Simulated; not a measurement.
# RuBr2, r2SCAN with spin-orbit coupling: a self-consistent calculation at fixed positions

Program: an electronic-structure code (development build), plane waves with its own PAW datasets. The cell is a known structure type with other elements put in, then strained and with its atoms displaced. It was generated, and needn't be a real material.

## Input

Lengths are in Å, energies in eV and positions fractional. Keys for the starting density, mixing and convergence are left out.

```yaml
crystal:
  lattice:
    - [3.855009, 0.002091, 0.015113]
    - [-1.925694, 3.30161, -0.023242]
    - [0.024489, -0.02935, 6.181979]
  atoms:
    - { symbol: Ru, position: [0.993028, 0.990916, 0.001141] }
    - { symbol: Br, position: [0.339406, 0.66579, 0.252441] }
    - { symbol: Br, position: [0.660085, 0.343164, 0.748439] }
kpoints:
  mp_grid: { grid: [5, 5, 3], shift: [0.0, 0.0, 0.5] }
magnetization:
  noncollinear: true
  spin_orbit: true
scf:
  occupations: { method: fermi_dirac, width: 0.0208 }
hamiltonian:
  pseudopotentials: { kind: paw_fr }
  xc: r2scan
basis:
  ecutwfc: 500
```

## Result

- Free energy: -11463.3194 eV per cell, -3821.1065 eV per atom (its zero depends on the PAW datasets)
- Energy extrapolated to zero smearing: -11463.3194 eV per cell
- Valence electrons: 30
- k-points at the start of the run: 38
- Spin: spinor wavefunctions, with every site's spin moment under 0.01 μB

Electrons near each atom are the smooth valence density's integral over a sphere (radii in Å: Ru 1.40, Br 1.40). The spheres may overlap, only waves up to 11 Å⁻¹ are summed, and the values aren't ionic charges.

| Atom | Electrons |
|---|---|
| Ru 1 | 14.72 |
| Br 2 | 6.06 |
| Br 3 | 6.07 |

Long-wave Fourier components of the smooth valence density, as its integral over the cell times exp(-iG·r), in electrons:

| h k l | d, Å | Re | Im |
|---|---|---|---|
| 0 0 1 | 6.182 | 13.8 | -0.10 |
| 1 0 0 | 3.331 | 6.89 | 0.46 |
| 1 -1 0 | 3.328 | 7.57 | -0.23 |
| 0 1 0 | 3.303 | 6.89 | 0.70 |
| 0 0 2 | 3.091 | 3.96 | -0.11 |
| 1 -1 1 | 2.944 | 14.4 | -0.07 |
| 1 0 1 | 2.935 | 4.88 | 0.36 |
| 1 0 -1 | 2.930 | 14.0 | 0.50 |
| 0 1 -1 | 2.925 | 4.85 | 0.74 |
| 1 -1 -1 | 2.916 | 4.59 | -0.22 |
| 0 1 1 | 2.901 | 13.8 | 0.33 |
| 1 -1 2 | 2.278 | 8.18 | -0.17 |
| 1 0 2 | 2.268 | 8.57 | 0.20 |
| 0 1 -2 | 2.268 | 8.53 | 0.48 |

A later search on this cell and these settings reached a lower state, so the state above isn't the ground state.
